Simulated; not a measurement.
# Sn3Cd2F7, LDA: a self-consistent calculation at fixed positions

Program: an electronic-structure code (development build), plane waves with its own PAW datasets. The cell is disordered. It was generated, and needn't be a real material.

## Input

Lengths are in Å, energies in eV and positions fractional. Keys for the starting density, mixing and convergence are left out.

```yaml
crystal:
  lattice:
    - [4.509024, 1.008365, 0.922882]
    - [0.254953, 5.256994, -0.226077]
    - [0.517849, 0.691901, 7.26474]
  atoms:
    - { symbol: Sn, position: [0.821775, 0.82925, 0.482233] }
    - { symbol: Sn, position: [0.457844, 0.642873, 0.302117] }
    - { symbol: Sn, position: [0.19296, 0.615769, 0.739943] }
    - { symbol: Cd, position: [0.693705, 0.183045, 0.80058] }
    - { symbol: Cd, position: [0.260573, 0.198721, 0.200738] }
    - { symbol: F, position: [0.280774, 0.897277, 0.947861] }
    - { symbol: F, position: [0.642225, 0.819573, 0.001778] }
    - { symbol: F, position: [0.66297, 0.647944, 0.788555] }
    - { symbol: F, position: [0.754511, 0.2781, 0.417249] }
    - { symbol: F, position: [0.764705, 0.472794, 0.007009] }
    - { symbol: F, position: [0.320327, 0.242359, 0.523051] }
    - { symbol: F, position: [0.110942, 0.232948, 0.912125] }
kpoints:
  mp_grid: { grid: [4, 4, 3], shift: [0.0, 0.0, 0.0] }
magnetization:
  spin_polarized: false
scf:
  occupations: { method: cold, width: 0.066 }
  lower_state_search: "off"
hamiltonian:
  pseudopotentials: { kind: paw }
  xc: lda
total_charge: -2
basis:
  ecutwfc: 420
```

## Result

- Free energy: -39396.9771 eV per cell, -3283.0814 eV per atom (its zero depends on the PAW datasets)
- Energy extrapolated to zero smearing: -39396.9761 eV per cell
- Valence electrons: 133
- k-points at the start of the run: 26
- Spin: not polarised

Electrons near each atom are the smooth valence density's integral over a sphere (radii in Å: Sn 1.40, Cd 1.40, F 0.96). The spheres may overlap, only waves up to 11 Å⁻¹ are summed, and the values aren't ionic charges.

| Atom | Electrons |
|---|---|
| Sn 1 | 12.42 |
| Sn 2 | 12.39 |
| Sn 3 | 12.25 |
| Cd 4 | 18.81 |
| Cd 5 | 18.79 |
| F 6 | 6.75 |
| F 7 | 6.78 |
| F 8 | 6.77 |
| F 9 | 6.71 |
| F 10 | 6.80 |
| F 11 | 6.69 |
| F 12 | 6.75 |

Long-wave Fourier components of the smooth valence density, as its integral over the cell times exp(-iG·r), in electrons:

| h k l | d, Å | Re | Im |
|---|---|---|---|
| 0 0 1 | 7.017 | 8.87 | 8.62 |
| 0 1 0 | 5.098 | 0.07 | -11.2 |
| 1 0 0 | 4.381 | -14.1 | 2.67 |
| 1 0 1 | 4.290 | -20.8 | 2.20 |
| 0 1 -1 | 4.158 | 6.39 | -4.20 |
| 0 1 1 | 4.091 | -0.79 | -6.97 |
| 1 1 0 | 3.820 | -6.19 | -4.18 |
| 1 1 1 | 3.734 | -22.7 | -9.08 |
| 0 0 2 | 3.509 | -8.86 | 20.8 |
| 1 0 -1 | 3.324 | 14.7 | -9.19 |
| 1 0 2 | 3.208 | -8.06 | 11.5 |
| 1 1 -1 | 3.072 | 12.3 | -34.3 |
| 1 -1 0 | 2.979 | 8.87 | 3.20 |
| 1 -1 1 | 2.963 | -10.2 | -27.7 |

This state isn't known to be the ground state.
